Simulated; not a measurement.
# Al4O6, a composed functional: a self-consistent calculation at fixed positions

Program: an electronic-structure code (development build), plane waves with its own PAW datasets. The cell is a known structure type with other elements put in, at an estimated volume, with no exact symmetry. It was generated, and needn't be a real material.

## Input

Lengths are in Å, energies in eV and positions fractional. Keys for the starting density, mixing and convergence are left out.

```yaml
crystal:
  lattice:
    - [4.64191223, -0.00245182, 0.00240834]
    - [-2.32307934, 4.04280662, 0.00255558]
    - [0.00360905, -2.69043023, 4.24445861]
  atoms:
    - { symbol: Al, position: [0.361884, 0.724119, 0.050734] }
    - { symbol: Al, position: [0.214588, 0.360952, 0.465535] }
    - { symbol: Al, position: [0.651991, 0.278077, 0.924728] }
    - { symbol: Al, position: [0.861637, 0.715448, 0.575418] }
    - { symbol: O, position: [0.526342, 0.43229, 0.702775] }
    - { symbol: O, position: [0.225154, 0.796487, 0.774167] }
    - { symbol: O, position: [0.983954, 0.235087, 0.790757] }
    - { symbol: O, position: [0.444293, 0.496755, 0.243819] }
    - { symbol: O, position: [0.791667, 0.169367, 0.248763] }
    - { symbol: O, position: [0.086174, 0.868013, 0.268428] }
kpoints:
  mp_grid: { grid: [5, 5, 4], shift: [0.0, 0.0, 0.0] }
magnetization:
  spin_polarized: false
scf:
  occupations: { method: tetrahedron }
  lower_state_search: "off"
hamiltonian:
  pseudopotentials: { kind: paw }
  xc: { exchange: { rpbe: 0.7, pbe: 0.3 }, correlation: pbe }
basis:
  ecutwfc: 420
```

## Result

- Free energy: -5580.6877 eV per cell, -558.0688 eV per atom (its zero depends on the PAW datasets)
- Valence electrons: 48
- k-points at the start of the run: 51
- Spin: not polarised

Electrons near each atom are the smooth valence density's integral over a sphere (radii in Å: Al 1.40, O 0.95). The spheres may overlap, only waves up to 11 Å⁻¹ are summed, and the values aren't ionic charges.

| Atom | Electrons |
|---|---|
| Al 1 | 4.72 |
| Al 2 | 5.84 |
| Al 3 | 3.94 |
| Al 4 | 3.99 |
| O 5 | 6.05 |
| O 6 | 6.05 |
| O 7 | 6.00 |
| O 8 | 5.98 |
| O 9 | 5.92 |
| O 10 | 5.92 |

Long-wave Fourier components of the smooth valence density, as its integral over the cell times exp(-iG·r), in electrons:

| h k l | d, Å | Re | Im |
|---|---|---|---|
| 0 0 1 | 4.247 | 0.18 | -0.15 |
| 0 1 -1 | 3.850 | 0.18 | 2.98 |
| 1 -1 0 | 3.840 | 1.69 | 0.34 |
| 1 0 0 | 3.839 | 1.49 | -3.34 |
| 0 1 0 | 3.416 | -2.66 | -2.88 |
| 1 -1 1 | 3.404 | -2.62 | -0.17 |
| 1 0 -1 | 3.399 | -2.42 | -0.50 |
| 1 0 1 | 2.500 | 4.61 | -0.36 |
| 0 1 -2 | 2.499 | 1.33 | -1.55 |
| 1 -1 -1 | 2.498 | -2.22 | 4.08 |
| 1 -2 1 | 2.331 | -11.6 | 1.19 |
| 1 1 -1 | 2.329 | -6.80 | 1.33 |
| 2 -1 0 | 2.321 | -12.3 | 1.54 |
| 0 1 1 | 2.157 | 1.64 | -2.53 |

This state isn't known to be the ground state.
